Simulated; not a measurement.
# Rh4Ti4As4, r2SCAN: a self-consistent calculation at fixed positions

Program: an electronic-structure code (development build), plane waves with its own PAW datasets. The cell is a slab in vacuum. It was generated, and needn't be a real material.

## Input

Lengths are in Å, energies in eV and positions fractional. Keys for the starting density, mixing and convergence are left out.

```yaml
crystal:
  lattice:
    - [6.539488, 0.0, 0.0]
    - [0.224607, 3.74789, 0.0]
    - [0.0, 0.0, 22.8685374]
  atoms:
    - { symbol: Rh, position: [0.821774, 0.244156, 0.41563834] }
    - { symbol: Rh, position: [0.595865, 0.812149, 0.56600986] }
    - { symbol: Rh, position: [0.323483, 0.256677, 0.52721795] }
    - { symbol: Rh, position: [0.129736, 0.766495, 0.37238864] }
    - { symbol: Ti, position: [0.909018, 0.322901, 0.60536798] }
    - { symbol: Ti, position: [0.517785, 0.776953, 0.44889973] }
    - { symbol: Ti, position: [0.400035, 0.292956, 0.63695064] }
    - { symbol: Ti, position: [0.994065, 0.801375, 0.48839138] }
    - { symbol: As, position: [0.2258, 0.264757, 0.42963571] }
    - { symbol: As, position: [0.201786, 0.816645, 0.58198383] }
    - { symbol: As, position: [0.710713, 0.287924, 0.50425878] }
    - { symbol: As, position: [0.765652, 0.755289, 0.36304936] }
kpoints:
  mp_grid: { grid: [3, 5, 1], shift: [0.0, 0.5, 0.0] }
magnetization:
  spin_polarized: false
scf:
  occupations: { method: fermi_dirac }
hamiltonian:
  pseudopotentials: { kind: paw }
  xc: r2scan
basis:
  ecutwfc: 500
```

## Result

- Free energy: -55138.8555 eV per cell, -4594.9046 eV per atom (its zero depends on the PAW datasets)
- Energy extrapolated to zero smearing: -55138.6525 eV per cell
- Valence electrons: 176
- k-points at the start of the run: 8
- Spin: not polarised

Electrons near each atom are the smooth valence density's integral over a sphere (radii in Å: Rh 1.40, Ti 1.40, As 1.40). The spheres may overlap, only waves up to 11 Å⁻¹ are summed, and the values aren't ionic charges.

| Atom | Electrons |
|---|---|
| Rh 1 | 17.04 |
| Rh 2 | 16.55 |
| Rh 3 | 16.87 |
| Rh 4 | 16.42 |
| Ti 5 | 10.60 |
| Ti 6 | 11.04 |
| Ti 7 | 10.77 |
| Ti 8 | 11.00 |
| As 9 | 14.70 |
| As 10 | 14.70 |
| As 11 | 15.03 |
| As 12 | 14.60 |

Long-wave Fourier components of the smooth valence density, as its integral over the cell times exp(-iG·r), in electrons:

| h k l | d, Å | Re | Im |
|---|---|---|---|
| 0 0 1 | 22.869 | -149 | -9.26 |
| 0 0 2 | 11.434 | 84.7 | 11.5 |
| 0 0 3 | 7.623 | -15.9 | -4.93 |
| 1 0 0 | 6.528 | 2.29 | -0.89 |
| 1 0 1 | 6.277 | 10.1 | -14.5 |
| 1 0 -1 | 6.277 | -9.52 | 16.2 |
| 0 0 4 | 5.717 | -26.8 | -5.85 |
| 1 0 2 | 5.669 | -20.0 | 21.4 |
| 1 0 -2 | 5.669 | 6.86 | -22.3 |
| 1 0 3 | 4.958 | 22.2 | -17.7 |
| 1 0 -3 | 4.958 | 3.48 | 16.2 |
| 0 0 5 | 4.574 | 34.1 | 13.4 |
| 1 0 4 | 4.301 | -17.2 | 8.91 |
| 1 0 -4 | 4.301 | -13.6 | -3.13 |

This state isn't known to be the ground state.
